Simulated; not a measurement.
# Li6P2O8, PBE: a self-consistent calculation at fixed positions

Program: an electronic-structure code (development build), plane waves with its own PAW datasets. The cell is a slab in vacuum. It was generated, and needn't be a real material.

## Input

Lengths are in Å, energies in eV and positions fractional. Keys for the starting density, mixing and convergence are left out.

```yaml
crystal:
  lattice:
    - [5.139446, 0.0, 0.0]
    - [-0.10369, -11.402533, 0.0]
    - [0.0, 0.0, 17.82037341]
  atoms:
    - { symbol: Li, position: [0.328841, 0.135063, 0.47595518] }
    - { symbol: Li, position: [0.672348, 0.963567, 0.54662507] }
    - { symbol: Li, position: [0.334763, 0.633329, 0.47794426] }
    - { symbol: Li, position: [0.668042, 0.454439, 0.54788886] }
    - { symbol: Li, position: [0.825233, 0.211397, 0.54412549] }
    - { symbol: Li, position: [0.166687, 0.862544, 0.47639953] }
    - { symbol: P, position: [0.834955, 0.69842, 0.54886084] }
    - { symbol: P, position: [0.194699, 0.385577, 0.47273421] }
    - { symbol: O, position: [0.679945, 0.148003, 0.45032206] }
    - { symbol: O, position: [0.326516, 0.997732, 0.55017599] }
    - { symbol: O, position: [0.710891, 0.678844, 0.47920261] }
    - { symbol: O, position: [0.30922, 0.45531, 0.52232655] }
    - { symbol: O, position: [0.094489, 0.735729, 0.53371473] }
    - { symbol: O, position: [0.882489, 0.417899, 0.46629383] }
    - { symbol: O, position: [0.184927, 0.26281, 0.52848445] }
    - { symbol: O, position: [0.815571, 0.950023, 0.44982401] }
kpoints:
  mp_grid: { grid: [4, 2, 1], shift: [0.5, 0.5, 0.0] }
magnetization:
  spin_polarized: false
scf:
  occupations: { method: fermi_dirac }
hamiltonian:
  pseudopotentials: { kind: paw }
  xc: pbe
basis:
  ecutwfc: 420
```

## Result

- Free energy: -7274.4611 eV per cell, -454.6538 eV per atom (its zero depends on the PAW datasets)
- Energy extrapolated to zero smearing: -7274.2368 eV per cell
- Valence electrons: 76
- k-points at the start of the run: 4
- Spin: not polarised

Electrons near each atom are the smooth valence density's integral over a sphere (radii in Å: Li 1.40, P 1.39, O 0.95). The spheres may overlap, only waves up to 11 Å⁻¹ are summed, and the values aren't ionic charges.

| Atom | Electrons |
|---|---|
| Li 1 | 3.48 |
| Li 2 | 3.37 |
| Li 3 | 2.93 |
| Li 4 | 3.15 |
| Li 5 | 2.92 |
| Li 6 | 3.15 |
| P 7 | 8.24 |
| P 8 | 8.32 |
| O 9 | 5.31 |
| O 10 | 5.42 |
| O 11 | 5.96 |
| O 12 | 6.14 |
| O 13 | 6.02 |
| O 14 | 5.71 |
| O 15 | 5.70 |
| O 16 | 5.30 |

Long-wave Fourier components of the smooth valence density, as the integral over the cell of the density times exp(-iG·r), in electrons:

| h k l | d, Å | Re | Im |
|---|---|---|---|
| 0 0 1 | 17.820 | -72.8 | 0.98 |
| 0 1 0 | 11.402 | -1.41 | -1.66 |
| 0 1 1 | 9.605 | 0.12 | 1.10 |
| 0 1 -1 | 9.605 | 3.50 | 2.12 |
| 0 0 2 | 8.910 | 64.0 | -1.73 |
| 0 1 2 | 7.021 | -0.08 | -0.49 |
| 0 1 -2 | 7.021 | -5.77 | -2.35 |
| 0 0 3 | 5.940 | -51.3 | 2.14 |
| 0 2 0 | 5.701 | 0.54 | 1.61 |
| 0 2 1 | 5.430 | -0.30 | -2.63 |
| 0 2 -1 | 5.430 | -0.31 | -0.54 |
| 0 1 3 | 5.268 | 1.35 | -0.14 |
| 0 1 -3 | 5.268 | 7.64 | 2.20 |
| 1 0 0 | 5.139 | 5.30 | 0.64 |

This state isn't known to be the ground state.
